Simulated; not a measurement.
# C2, LDA: a self-consistent calculation at fixed positions

Program: an electronic-structure code (development build), plane waves with its own PAW datasets. The system is an isolated atom, molecule or cluster in a periodic box.

## Input

Lengths are in Å, energies in eV and positions fractional. Keys for the starting density, mixing and convergence are left out.

```yaml
crystal:
  lattice:
    - [8.705825, 0.0, 0.0]
    - [0.0, 8.83769, 0.0]
    - [0.0, 0.0, 9.568613]
  atoms:
    - { symbol: C, position: [0.511554463, 0.53644972, 0.429585407], spin: 0.32 }
    - { symbol: C, position: [0.488445537, 0.46355028, 0.570414593], spin: -0.32 }
kpoints:
  mp_grid: { grid: [1, 1, 1], shift: [0.0, 0.0, 0.0] }
magnetization:
  spin_polarized: true
scf:
  occupations: { method: fermi_dirac, width: 0.0164 }
  lower_state_search: "off"
hamiltonian:
  pseudopotentials: { kind: paw }
  xc: lda
basis:
  ecutwfc: 420
```

## Result

- Free energy: -474.9206 eV per cell, -237.4603 eV per atom (its zero depends on the PAW datasets)
- Valence electrons: 8
- Spin: collinear
- Total spin moment of the cell: about 2.0 μB

Electrons near each atom are the smooth valence density's integral over a sphere (radii in Å: C 1.06). The spheres may overlap, only waves up to 11 Å⁻¹ are summed, and the values aren't ionic charges. The spin moments are the program's own, from other spheres that don't overlap.

| Atom | Electrons | Spin moment, μB |
|---|---|---|
| C 1 | 3.33 | 0.42 |
| C 2 | 3.33 | 0.42 |

Long-wave Fourier components of the smooth valence density, as its integral over the cell times exp(-iG·r), in electrons:

| h k l | d, Å | Re | Im |
|---|---|---|---|
| 0 0 1 | 9.569 | -6.76 | 0.00 |
| 0 1 0 | 8.838 | -7.21 | 0.00 |
| 1 0 0 | 8.706 | -7.36 | 0.00 |
| 0 1 1 | 6.492 | 6.76 | 0.00 |
| 0 1 -1 | 6.492 | 5.44 | 0.00 |
| 1 0 1 | 6.439 | 6.41 | 0.00 |
| 1 0 -1 | 6.439 | 6.05 | 0.00 |
| 1 1 0 | 6.202 | 6.46 | 0.00 |
| 1 -1 0 | 6.202 | 6.84 | 0.00 |
| 1 1 1 | 5.204 | -6.24 | 0.00 |
| 1 1 -1 | 5.204 | -4.70 | 0.00 |
| 1 -1 1 | 5.204 | -5.35 | 0.00 |
| 1 -1 -1 | 5.204 | -6.25 | 0.00 |
| 0 0 2 | 4.784 | 3.92 | 0.00 |

This state isn't known to be the ground state.
